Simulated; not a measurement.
# FeNi, PBE: a self-consistent calculation at fixed positions

Program: an electronic-structure code (development build), plane waves with its own PAW datasets. The cell is a known structure type with other elements put in, at an estimated volume, with no exact symmetry. It was generated, and needn't be a real material.

## Input

Lengths are in Å, energies in eV and positions fractional. Keys for the starting density, mixing and convergence are left out.

```yaml
crystal:
  lattice:
    - [2.53405544, -0.00468082, 0.03232224]
    - [-1.2895114, 2.16743897, 0.05018646]
    - [-0.07712077, -0.10544957, 4.0699777]
  atoms:
    - { symbol: Fe, position: [0.335513872, 0.671625532, 0.243963449], spin: 3.91, spin_axis: [0.0, 0.0, 1.0] }
    - { symbol: Ni, position: [0.679648158, 0.333918277, 0.758164413], spin: 1.95, spin_axis: [0.86603, 0.0, -0.5] }
kpoints:
  mp_grid: { grid: [8, 8, 5], shift: [0.5, 0.0, 0.5] }
magnetization:
  noncollinear: true
  spin_orbit: false
scf:
  occupations: { method: fermi_dirac }
hamiltonian:
  pseudopotentials: { kind: paw }
  xc: pbe
basis:
  ecutwfc: 420
```

## Result

The moments were held by a constraint that the input above leaves out: spin_locking {"lock_directions": true}.

- Free energy: -10320.0657 eV per cell, -5160.0329 eV per atom (its zero depends on the PAW datasets)
- Energy extrapolated to zero smearing: -10320.0134 eV per cell
- Valence electrons: 34
- k-points at the start of the run: 160
- Spin: spinor wavefunctions
- Total spin moment of the cell: about (0.0, 0.0, 2.4) μB

Electrons near each atom are the smooth valence density's integral over a sphere (radii in Å: Fe 1.40, Ni 1.38). The spheres may overlap, only waves up to 11 Å⁻¹ are summed, and the values aren't ionic charges. The spin moments are the program's own, under a smooth weight round each atom that overlaps its neighbours', so an atom can show some of a neighbour's spin and they needn't add up to the total.

| Atom | Electrons | Spin moment (x, y, z), μB |
|---|---|---|
| Fe 1 | 16.01 | 0.00, 0.00, 2.36 |
| Ni 2 | 18.05 | 0.00, 0.00, 0.04 |

Long-wave Fourier components of the smooth valence density, as its integral over the cell times exp(-iG·r), in electrons:

| h k l | d, Å | Re | Im |
|---|---|---|---|
| 0 0 1 | 4.072 | 1.29 | 2.14 |
| 1 -1 0 | 2.199 | -11.1 | -1.47 |
| 1 0 0 | 2.176 | -9.39 | 2.34 |
| 0 1 0 | 2.166 | -9.84 | -1.70 |
| 0 0 2 | 2.036 | -19.0 | 0.44 |
| 1 -1 -1 | 1.941 | -15.8 | 1.41 |
| 1 -1 1 | 1.928 | 14.8 | -1.74 |
| 1 0 -1 | 1.921 | 15.6 | 0.41 |
| 1 0 1 | 1.917 | -16.3 | 0.00 |
| 0 1 1 | 1.916 | 15.3 | -1.46 |
| 0 1 -1 | 1.909 | -16.1 | 1.10 |
| 1 -1 -2 | 1.500 | 6.41 | 1.53 |
| 1 0 -2 | 1.489 | 7.40 | -1.80 |
| 1 -1 2 | 1.488 | 8.41 | 1.09 |
